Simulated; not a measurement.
# Sc3Au3YBaFe2O5, r2SCAN +U: a self-consistent calculation at fixed positions

Program: an electronic-structure code (development build), plane waves with its own PAW datasets. The cell is a stack of two films. It was generated, and needn't be a real material.

## Input

Lengths are in Å, energies in eV and positions fractional. Keys for the starting density, mixing and convergence are left out.

```yaml
crystal:
  lattice:
    - [3.488252, -0.000593, -0.008236]
    - [0.000594, -3.77326, -0.019226]
    - [-0.040777, 0.094997, 16.584464]
  atoms:
    - { symbol: Sc, position: [0.919894, 0.717724, 0.115156] }
    - { symbol: Sc, position: [0.905319, 0.71157, 0.28153] }
    - { symbol: Sc, position: [0.918474, 0.704458, 0.438245] }
    - { symbol: Au, position: [0.400455, 0.225254, 0.044054] }
    - { symbol: Au, position: [0.423529, 0.214036, 0.199921] }
    - { symbol: Au, position: [0.394308, 0.213853, 0.356826] }
    - { symbol: "Y", position: [0.893725, 0.982367, 0.944794] }
    - { symbol: Ba, position: [0.882852, 0.930207, 0.70068] }
    - { symbol: Fe, position: [0.395322, 0.47538, 0.828271] }
    - { symbol: Fe, position: [0.386049, 0.442424, 0.570917] }
    - { symbol: O, position: [0.387967, 0.44353, 0.697575] }
    - { symbol: O, position: [0.891521, 0.447435, 0.851054] }
    - { symbol: O, position: [0.880927, 0.455056, 0.551087] }
    - { symbol: O, position: [0.371249, 0.951504, 0.853375] }
    - { symbol: O, position: [0.378278, 0.966274, 0.547974] }
kpoints:
  mp_grid: { grid: [5, 5, 1], shift: [0.5, 0.0, 0.0] }
magnetization:
  spin_polarized: false
scf:
  occupations: { method: fermi_dirac, width: 0.0438 }
  lower_state_search: "off"
hamiltonian:
  pseudopotentials: { kind: paw }
  xc: r2scan
  hubbard: { projectors: atomic, sites: [{ species: Fe, l: d, u_eff: 4.81 }] }
basis:
  ecutwfc: 500
```

## Result

- Free energy: -67549.5306 eV per cell, -4503.3020 eV per atom (its zero depends on the PAW datasets)
- Energy extrapolated to zero smearing: -67549.4979 eV per cell
- Valence electrons: 173
- k-points at the start of the run: 13
- Spin: not polarised

Electrons near each atom are the smooth valence density's integral over a sphere (radii in Å: Sc 1.40, Au 1.40, Y 1.40, Ba 1.40, Fe 1.40, O 0.95). The spheres may overlap, only waves up to 11 Å⁻¹ are summed, and the values aren't ionic charges.

| Atom | Electrons |
|---|---|
| Sc 1 | 9.68 |
| Sc 2 | 9.74 |
| Sc 3 | 9.59 |
| Au 4 | 18.28 |
| Au 5 | 18.17 |
| Au 6 | 18.12 |
| Y 7 | 9.19 |
| Ba 8 | 7.48 |
| Fe 9 | 16.96 |
| Fe 10 | 17.04 |
| O 11 | 5.73 |
| O 12 | 5.85 |
| O 13 | 5.83 |
| O 14 | 5.80 |
| O 15 | 5.67 |

Eigenvalues of the Hubbard occupation matrices (for one spin):

- Fe 9 3d: 0.20 0.39 0.89 0.98 0.99
- Fe 10 3d: 0.24 0.44 0.82 0.97 0.98

Long-wave Fourier components of the smooth valence density, as its integral over the cell times exp(-iG·r), in electrons:

| h k l | d, Å | Re | Im |
|---|---|---|---|
| 0 0 1 | 16.584 | 2.29 | -6.86 |
| 0 0 2 | 8.292 | -0.98 | 1.31 |
| 0 0 3 | 5.528 | -10.9 | 7.63 |
| 0 0 4 | 4.146 | -12.9 | -28.5 |
| 0 1 0 | 3.773 | -14.9 | -24.8 |
| 0 1 -1 | 3.688 | 22.1 | 9.26 |
| 0 1 1 | 3.671 | 4.22 | -24.0 |
| 1 0 0 | 3.488 | -28.6 | -23.6 |
| 0 1 -2 | 3.448 | 8.40 | -2.89 |
| 0 1 2 | 3.420 | -0.97 | 2.86 |
| 1 0 -1 | 3.417 | -3.46 | 2.53 |
| 1 0 1 | 3.410 | 1.63 | 0.45 |
| 0 0 5 | 3.317 | 12.9 | -1.24 |
| 1 0 -2 | 3.221 | 7.94 | -3.90 |

This state isn't known to be the ground state.
